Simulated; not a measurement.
# RbC4H12, r2SCAN: a self-consistent calculation at fixed positions

Program: an electronic-structure code (development build), plane waves with its own PAW datasets. The system is an isolated atom, molecule or cluster in a periodic box.

## Input

Lengths are in Å, energies in eV and positions fractional. Keys for the starting density, mixing and convergence are left out.

```yaml
crystal:
  lattice:
    - [13.573966, 0.0, 0.0]
    - [0.0, 14.012289, 0.0]
    - [0.0, 0.0, 13.080036]
  atoms:
    - { symbol: Rb, position: [0.475543067, 0.505575197, 0.45833604] }
    - { symbol: C, position: [0.516248224, 0.538258888, 0.659149463] }
    - { symbol: H, position: [0.601446075, 0.54043082, 0.659887799] }
    - { symbol: H, position: [0.477224276, 0.603524937, 0.681691819] }
    - { symbol: H, position: [0.492744995, 0.479970909, 0.698844747] }
    - { symbol: C, position: [0.364303118, 0.647707086, 0.38363229] }
    - { symbol: H, position: [0.396047749, 0.718880935, 0.392491079] }
    - { symbol: H, position: [0.35479325, 0.633776952, 0.306762441] }
    - { symbol: H, position: [0.290196807, 0.654401708, 0.429092262] }
    - { symbol: C, position: [0.388782866, 0.341096124, 0.429575558] }
    - { symbol: H, position: [0.436357233, 0.281119065, 0.460034751] }
    - { symbol: H, position: [0.312479347, 0.346426708, 0.47689089] }
    - { symbol: H, position: [0.371560686, 0.326254183, 0.354640942] }
    - { symbol: C, position: [0.650648603, 0.507633168, 0.345166744] }
    - { symbol: H, position: [0.709803193, 0.517722758, 0.401828671] }
    - { symbol: H, position: [0.658412501, 0.436955996, 0.308997844] }
    - { symbol: H, position: [0.65014594, 0.569285675, 0.301155253] }
kpoints:
  mp_grid: { grid: [1, 1, 1], shift: [0.0, 0.0, 0.0] }
magnetization:
  spin_polarized: false
scf:
  occupations: { method: gaussian, width: 0.05 }
  lower_state_search: "off"
hamiltonian:
  pseudopotentials: { kind: paw }
  xc: r2scan
total_charge: -1
basis:
  ecutwfc: 500
```

## Result

- Free energy: -4472.5070 eV per cell, -263.0886 eV per atom (its zero depends on the PAW datasets)
- Energy extrapolated to zero smearing: -4472.4700 eV per cell
- Valence electrons: 38
- k-points at the start of the run: 1
- Spin: not polarised

Electrons near each atom are the smooth valence density's integral over a sphere (radii in Å: Rb 1.40, C 1.06, H 0.66). The spheres may overlap, only waves up to 11 Å⁻¹ are summed, and the values aren't ionic charges.

| Atom | Electrons |
|---|---|
| Rb 1 | 7.56 |
| C 2 | 4.29 |
| H 3 | 0.80 |
| H 4 | 0.86 |
| H 5 | 0.97 |
| C 6 | 4.27 |
| H 7 | 0.87 |
| H 8 | 0.95 |
| H 9 | 0.78 |
| C 10 | 4.21 |
| H 11 | 0.83 |
| H 12 | 0.75 |
| H 13 | 0.96 |
| C 14 | 4.31 |
| H 15 | 0.86 |
| H 16 | 0.85 |
| H 17 | 0.94 |

Long-wave Fourier components of the smooth valence density, as its integral over the cell times exp(-iG·r), in electrons:

| h k l | d, Å | Re | Im |
|---|---|---|---|
| 0 1 0 | 14.012 | -29.5 | 2.07 |
| 1 0 0 | 13.574 | -28.4 | -4.69 |
| 0 0 1 | 13.080 | -26.7 | -9.58 |
| 1 1 0 | 9.749 | 22.6 | -1.22 |
| 1 -1 0 | 9.749 | 22.5 | 1.24 |
| 0 1 1 | 9.562 | 20.5 | 5.81 |
| 0 1 -1 | 9.562 | 20.1 | -6.05 |
| 1 0 1 | 9.419 | 18.6 | 9.85 |
| 1 0 -1 | 9.419 | 21.9 | 1.14 |
| 1 1 1 | 7.817 | -15.4 | -5.15 |
| 1 1 -1 | 7.817 | -15.2 | 1.34 |
| 1 -1 1 | 7.817 | -17.6 | -2.48 |
| 1 -1 -1 | 7.817 | -15.0 | -0.64 |
| 0 2 0 | 7.006 | 13.2 | -4.43 |

This state isn't known to be the ground state.
